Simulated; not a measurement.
# NaCl2, PBE: a self-consistent calculation at fixed positions

Program: an electronic-structure code (development build), plane waves with its own PAW datasets. The cell is a crystal's, with a point defect. It was generated, and needn't be a real material.

## Input

Lengths are in Å, energies in eV and positions fractional. Keys for the starting density, mixing and convergence are left out.

```yaml
crystal:
  lattice:
    - [-2.728867, 0.039665, 2.924204]
    - [2.749073, -0.028116, 2.94441]
    - [-0.067781, 5.629167, 0.011549]
  atoms:
    - { symbol: Na, position: [0.979552, 0.980608, 0.003497] }
    - { symbol: Cl, position: [0.051591, 0.000807, 0.5042] }
    - { symbol: Cl, position: [0.479466, 0.50536, 0.991792] }
kpoints:
  mp_grid: { grid: [5, 5, 3], shift: [0.0, 0.0, 0.0] }
magnetization:
  spin_polarized: false
scf:
  occupations: { method: gaussian, width: 0.0186 }
  lower_state_search: "off"
hamiltonian:
  pseudopotentials: { kind: paw }
  xc: pbe
basis:
  ecutwfc: 420
```

## Result

- Free energy: -3647.7556 eV per cell, -1215.9185 eV per atom (its zero depends on the PAW datasets)
- Energy extrapolated to zero smearing: -3647.7542 eV per cell
- Valence electrons: 23
- k-points at the start of the run: 38
- Spin: not polarised

Electrons near each atom are the smooth valence density's integral over a sphere (radii in Å: Na 1.40, Cl 1.28). The spheres may overlap, only waves up to 11 Å⁻¹ are summed, and the values aren't ionic charges.

| Atom | Electrons |
|---|---|
| Na 1 | 8.24 |
| Cl 2 | 5.96 |
| Cl 3 | 6.10 |

Long-wave Fourier components of the smooth valence density, as its integral over the cell times exp(-iG·r), in electrons:

| h k l | d, Å | Re | Im |
|---|---|---|---|
| 0 0 1 | 5.628 | 7.94 | 0.28 |
| 0 1 0 | 4.018 | 7.20 | 1.04 |
| 1 0 0 | 3.990 | 6.97 | -1.19 |
| 0 1 -1 | 3.294 | -1.01 | 1.25 |
| 1 0 1 | 3.287 | -0.68 | 1.35 |
| 0 1 1 | 3.247 | -0.89 | 0.75 |
| 1 0 -1 | 3.224 | -0.70 | 1.82 |
| 1 1 0 | 2.934 | 12.9 | 0.87 |
| 0 0 2 | 2.814 | 12.8 | -0.12 |
| 1 -1 0 | 2.738 | 12.2 | -0.42 |
| 1 1 1 | 2.606 | 6.27 | 2.75 |
| 1 1 -1 | 2.597 | 6.17 | 2.60 |
| 1 -1 1 | 2.486 | 6.17 | 1.27 |
| 1 -1 -1 | 2.439 | 6.11 | 1.13 |

This state isn't known to be the ground state.
